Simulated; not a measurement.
# Ta2Se8, PBEsol: a self-consistent calculation at fixed positions

Program: an electronic-structure code (development build), plane waves with its own PAW datasets. The cell is a known structure type with other elements put in, at an estimated volume. It was generated, and needn't be a real material.

## Input

Lengths are in Å, energies in eV and positions fractional. Keys for the starting density, mixing and convergence are left out.

```yaml
crystal:
  lattice:
    - [6.006811, 0.0, 0.0]
    - [0.0, 6.006811, 0.0]
    - [0.0, 0.0, 6.278841]
  atoms:
    - { symbol: Ta, position: [0.0, 0.0, 0.2245] }
    - { symbol: Ta, position: [0.0, 0.0, 0.7245] }
    - { symbol: Se, position: [0.144, 0.328, 0.0] }
    - { symbol: Se, position: [0.672, 0.144, 0.0] }
    - { symbol: Se, position: [0.856, 0.672, 0.0] }
    - { symbol: Se, position: [0.328, 0.856, 0.0] }
    - { symbol: Se, position: [0.856, 0.328, 0.5] }
    - { symbol: Se, position: [0.328, 0.144, 0.5] }
    - { symbol: Se, position: [0.144, 0.672, 0.5] }
    - { symbol: Se, position: [0.672, 0.856, 0.5] }
kpoints:
  mp_grid: { grid: [3, 3, 3], shift: [0.0, 0.0, 0.0] }
magnetization:
  spin_polarized: false
scf:
  occupations: { method: fermi_dirac }
  lower_state_search: "off"
hamiltonian:
  pseudopotentials: { kind: paw }
  xc: pbesol
basis:
  ecutwfc: 420
```

## Result

- Free energy: -63011.5846 eV per cell, -6301.1585 eV per atom (its zero depends on the PAW datasets)
- Energy extrapolated to zero smearing: -63011.5175 eV per cell
- Valence electrons: 154
- k-points at the start of the run: 6
- Spin: not polarised

Electrons near each atom are the smooth valence density's integral over a sphere (radii in Å: Ta 1.40, Se 1.40). The spheres may overlap, only waves up to 11 Å⁻¹ are summed, and the values aren't ionic charges.

| Atom | Electrons |
|---|---|
| Ta 1 | 11.32 |
| Ta 2 | 11.32 |
| Se 3 | 14.97 |
| Se 4 | 14.97 |
| Se 5 | 14.97 |
| Se 6 | 14.97 |
| Se 7 | 14.97 |
| Se 8 | 14.97 |
| Se 9 | 14.97 |
| Se 10 | 14.97 |

Long-wave Fourier components of the smooth valence density, as its integral over the cell times exp(-iG·r), in electrons:

| h k l | d, Å | Re | Im |
|---|---|---|---|
| 0 1 0 | 6.007 | 29.7 | 0.00 |
| 1 0 0 | 6.007 | 29.7 | 0.00 |
| 1 1 0 | 4.247 | -12.0 | 0.00 |
| 1 -1 0 | 4.247 | -12.0 | 0.00 |
| 0 0 2 | 3.139 | 75.8 | -4.40 |
| 0 2 0 | 3.003 | -21.5 | 0.00 |
| 2 0 0 | 3.003 | -21.5 | 0.00 |
| 0 1 2 | 2.782 | -5.20 | -3.83 |
| 0 1 -2 | 2.782 | -5.20 | 3.83 |
| 1 0 2 | 2.782 | -5.20 | -3.83 |
| 1 0 -2 | 2.782 | -5.20 | 3.83 |
| 1 2 0 | 2.686 | 1.81 | 0.00 |
| 1 -2 0 | 2.686 | 1.81 | 0.00 |
| 2 1 0 | 2.686 | 1.81 | 0.00 |

This state isn't known to be the ground state.
